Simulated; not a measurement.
# B4Ba, r2SCAN: a self-consistent calculation at fixed positions

Program: an electronic-structure code (development build), plane waves with its own PAW datasets. The cell is a known structure type with other elements put in, at an estimated volume. It was generated, and needn't be a real material.

## Input

Lengths are in Å, energies in eV and positions fractional. Keys for the starting density, mixing and convergence are left out.

```yaml
crystal:
  lattice:
    - [0.0, 3.771703, 0.0]
    - [3.771703, 0.0, 0.0]
    - [1.885852, 1.885852, -4.470626]
  atoms:
    - { symbol: B, position: [0.75, 0.25, 0.5] }
    - { symbol: B, position: [0.25, 0.75, 0.5] }
    - { symbol: B, position: [0.377, 0.377, 0.246] }
    - { symbol: B, position: [0.623, 0.623, 0.754] }
    - { symbol: Ba, position: [0.0, 0.0, 0.0] }
kpoints:
  mp_grid: { grid: [5, 5, 4], shift: [0.5, 0.5, 0.5] }
magnetization:
  spin_polarized: false
scf:
  occupations: { method: cold, width: 0.0383 }
  lower_state_search: "off"
hamiltonian:
  pseudopotentials: { kind: paw }
  xc: r2scan
basis:
  ecutwfc: 500
```

## Result

- Free energy: -6586.0967 eV per cell, -1317.2193 eV per atom (its zero depends on the PAW datasets)
- Energy extrapolated to zero smearing: -6586.0967 eV per cell
- Valence electrons: 22
- k-points at the start of the run: 30
- Spin: not polarised

Electrons near each atom are the smooth valence density's integral over a sphere (radii in Å: B 1.15, Ba 1.40). The spheres may overlap, only waves up to 11 Å⁻¹ are summed, and the values aren't ionic charges.

| Atom | Electrons |
|---|---|
| B 1 | 2.41 |
| B 2 | 2.41 |
| B 3 | 2.53 |
| B 4 | 2.53 |
| Ba 5 | 7.62 |

Long-wave Fourier components of the smooth valence density, as its integral over the cell times exp(-iG·r), in electrons:

| h k l | d, Å | Re | Im |
|---|---|---|---|
| 0 0 1 | 4.471 | 2.01 | 0.00 |
| 0 1 1 | 3.475 | 2.03 | 0.00 |
| 1 0 1 | 3.475 | 2.03 | 0.00 |
| 0 1 0 | 3.475 | 2.02 | 0.00 |
| 1 0 0 | 3.475 | 2.02 | 0.00 |
| 1 1 1 | 2.667 | 2.66 | 0.00 |
| 1 -1 0 | 2.667 | 2.64 | 0.00 |
| 0 1 2 | 2.338 | 2.90 | 0.00 |
| 0 1 -1 | 2.338 | 2.90 | 0.00 |
| 1 0 2 | 2.338 | 2.90 | 0.00 |
| 1 0 -1 | 2.338 | 2.90 | 0.00 |
| 1 1 0 | 2.290 | 3.18 | 0.00 |
| 1 1 2 | 2.290 | 3.18 | 0.00 |
| 1 -1 1 | 2.290 | 3.17 | 0.00 |

This state isn't known to be the ground state.
